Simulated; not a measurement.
# GdSi4, r2SCAN: a self-consistent calculation at fixed positions

Program: an electronic-structure code (development build), plane waves with its own PAW datasets. The cell is a known structure type with other elements put in, at an estimated volume. It was generated, and needn't be a real material.

## Input

Lengths are in Å, energies in eV and positions fractional. Keys for the starting density, mixing and convergence are left out.

```yaml
crystal:
  lattice:
    - [3.070489, 3.06077, 0.0]
    - [3.070489, -3.06077, 0.0]
    - [2.966326, 0.0, -5.340386]
  atoms:
    - { symbol: Gd, position: [0.0, 0.0, 0.0] }
    - { symbol: Si, position: [0.6007, 0.6007, 0.7692] }
    - { symbol: Si, position: [0.3993, 0.3993, 0.2308] }
    - { symbol: Si, position: [0.2378, 0.7622, 0.5] }
    - { symbol: Si, position: [0.7622, 0.2378, 0.5] }
kpoints:
  mp_grid: { grid: [5, 5, 4], shift: [0.0, 0.0, 0.0] }
magnetization:
  spin_polarized: false
scf:
  occupations: { method: fermi_dirac }
  lower_state_search: standard
hamiltonian:
  pseudopotentials: { kind: paw }
  xc: r2scan
basis:
  ecutwfc: 500
```

## Result

- Free energy: -11894.3628 eV per cell, -2378.8726 eV per atom (its zero depends on the PAW datasets)
- Energy extrapolated to zero smearing: -11894.2948 eV per cell
- Valence electrons: 34
- k-points at the start of the run: 33
- Spin: not polarised

Electrons near each atom are the smooth valence density's integral over a sphere (radii in Å: Gd 1.40, Si 1.40). The spheres may overlap, only waves up to 11 Å⁻¹ are summed, and the values aren't ionic charges.

| Atom | Electrons |
|---|---|
| Gd 1 | 15.79 |
| Si 2 | 3.35 |
| Si 3 | 3.35 |
| Si 4 | 3.20 |
| Si 5 | 3.20 |

Long-wave Fourier components of the smooth valence density, as its integral over the cell times exp(-iG·r), in electrons:

| h k l | d, Å | Re | Im |
|---|---|---|---|
| 0 0 1 | 5.340 | 10.0 | 0.00 |
| 0 1 0 | 4.036 | 10.0 | 0.00 |
| 1 0 0 | 4.036 | 10.0 | 0.00 |
| 0 1 1 | 3.998 | 9.86 | 0.00 |
| 1 0 1 | 3.998 | 9.86 | 0.00 |
| 1 1 1 | 3.070 | 10.7 | 0.00 |
| 1 -1 0 | 3.061 | 10.7 | 0.00 |
| 0 1 -1 | 2.770 | 10.5 | 0.00 |
| 1 0 -1 | 2.770 | 10.5 | 0.00 |
| 0 1 2 | 2.733 | 10.8 | 0.00 |
| 1 0 2 | 2.733 | 10.8 | 0.00 |
| 1 1 0 | 2.684 | 11.3 | 0.00 |
| 0 0 2 | 2.670 | 9.44 | 0.00 |
| 1 -1 1 | 2.655 | 10.9 | 0.00 |

This state isn't known to be the ground state.
